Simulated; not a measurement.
# DyV2O7HK3, r2SCAN +U: a self-consistent calculation at fixed positions

Program: an electronic-structure code (development build), plane waves with its own PAW datasets. The cell is a crystal's, with a point defect. It was generated, and needn't be a real material.

## Input

Lengths are in Å, energies in eV and positions fractional. Keys for the starting density, mixing and convergence are left out.

```yaml
crystal:
  lattice:
    - [5.844084, -0.027553, -0.030724]
    - [-2.945903, 5.030895, -0.032378]
    - [-0.03959, -0.071033, 7.636312]
  atoms:
    - { symbol: Dy, position: [0.988692, 0.989191, 0.504089] }
    - { symbol: V, position: [0.657806, 0.363298, 0.745723] }
    - { symbol: V, position: [0.310373, 0.656777, 0.273324] }
    - { symbol: O, position: [0.690822, 0.323838, 0.941028] }
    - { symbol: O, position: [0.352114, 0.683929, 0.026071] }
    - { symbol: O, position: [0.351094, 0.147593, 0.691762] }
    - { symbol: O, position: [0.838369, 0.205918, 0.692444] }
    - { symbol: O, position: [0.798037, 0.647896, 0.670284] }
    - { symbol: H, position: [0.16785, 0.338448, 0.319179] }
    - { symbol: O, position: [0.141004, 0.792463, 0.319355] }
    - { symbol: O, position: [0.641584, 0.818661, 0.302876] }
    - { symbol: K, position: [0.680289, 0.33482, 0.272493] }
    - { symbol: K, position: [0.349935, 0.698087, 0.697706] }
    - { symbol: K, position: [0.028226, 0.035907, 0.02256] }
kpoints:
  mp_grid: { grid: [4, 4, 3], shift: [0.0, 0.0, 0.0] }
magnetization:
  spin_polarized: false
scf:
  occupations: { method: fermi_dirac }
hamiltonian:
  pseudopotentials: { kind: paw }
  xc: r2scan
  hubbard:
    projectors: all-electron-ortho-atomic
    sites:
      - { species: Dy, l: f, u: 3.8, j: 0.9 }
      - { species: V, l: d, u: 5.0, j: 0.79 }
basis:
  ecutwfc: 500
```

## Result

- Free energy: -25071.9894 eV per cell, -1790.8564 eV per atom (its zero depends on the PAW datasets)
- Energy extrapolated to zero smearing: -25071.7923 eV per cell
- Valence electrons: 116
- k-points at the start of the run: 26
- Spin: not polarised

Electrons near each atom are the smooth valence density's integral over a sphere (radii in Å: Dy 1.40, V 1.40, O 0.95, H 0.66, K 1.40). The spheres may overlap, only waves up to 11 Å⁻¹ are summed, and the values aren't ionic charges.

| Atom | Electrons |
|---|---|
| Dy 1 | 17.90 |
| V 2 | 16.47 |
| V 3 | 14.36 |
| O 4 | 5.91 |
| O 5 | 5.55 |
| O 6 | 5.87 |
| O 7 | 5.73 |
| O 8 | 6.01 |
| H 9 | 0.75 |
| O 10 | 5.91 |
| O 11 | 5.80 |
| K 12 | 7.87 |
| K 13 | 7.90 |
| K 14 | 7.80 |

Eigenvalues of the Hubbard occupation matrices (for one spin):

- Dy 1 4f: 0.13 0.21 0.30 1.00 1.00 1.00 1.00
- V 2 3d: 0.27 0.28 0.34 0.37 0.40
- V 3 3d: 0.21 0.28 0.31 0.35 0.56

Long-wave Fourier components of the smooth valence density, as its integral over the cell times exp(-iG·r), in electrons:

| h k l | d, Å | Re | Im |
|---|---|---|---|
| 0 0 1 | 7.635 | -16.3 | 4.72 |
| 1 -1 0 | 5.071 | 0.59 | -4.60 |
| 1 0 0 | 5.029 | 2.77 | 5.03 |
| 0 1 0 | 5.016 | 4.58 | 5.36 |
| 1 0 -1 | 4.236 | 1.77 | 0.87 |
| 0 1 -1 | 4.229 | -32.8 | -4.26 |
| 1 -1 1 | 4.225 | 3.03 | 4.16 |
| 1 -1 -1 | 4.223 | -28.4 | -0.75 |
| 1 0 1 | 4.164 | -27.2 | -4.17 |
| 0 1 1 | 4.157 | 7.72 | -8.29 |
| 0 0 2 | 3.817 | -18.3 | -3.92 |
| 1 0 -2 | 3.068 | 26.0 | -1.71 |
| 0 1 -2 | 3.066 | 26.3 | 1.23 |
| 1 -1 2 | 3.050 | 25.8 | -0.16 |

This state isn't known to be the ground state.
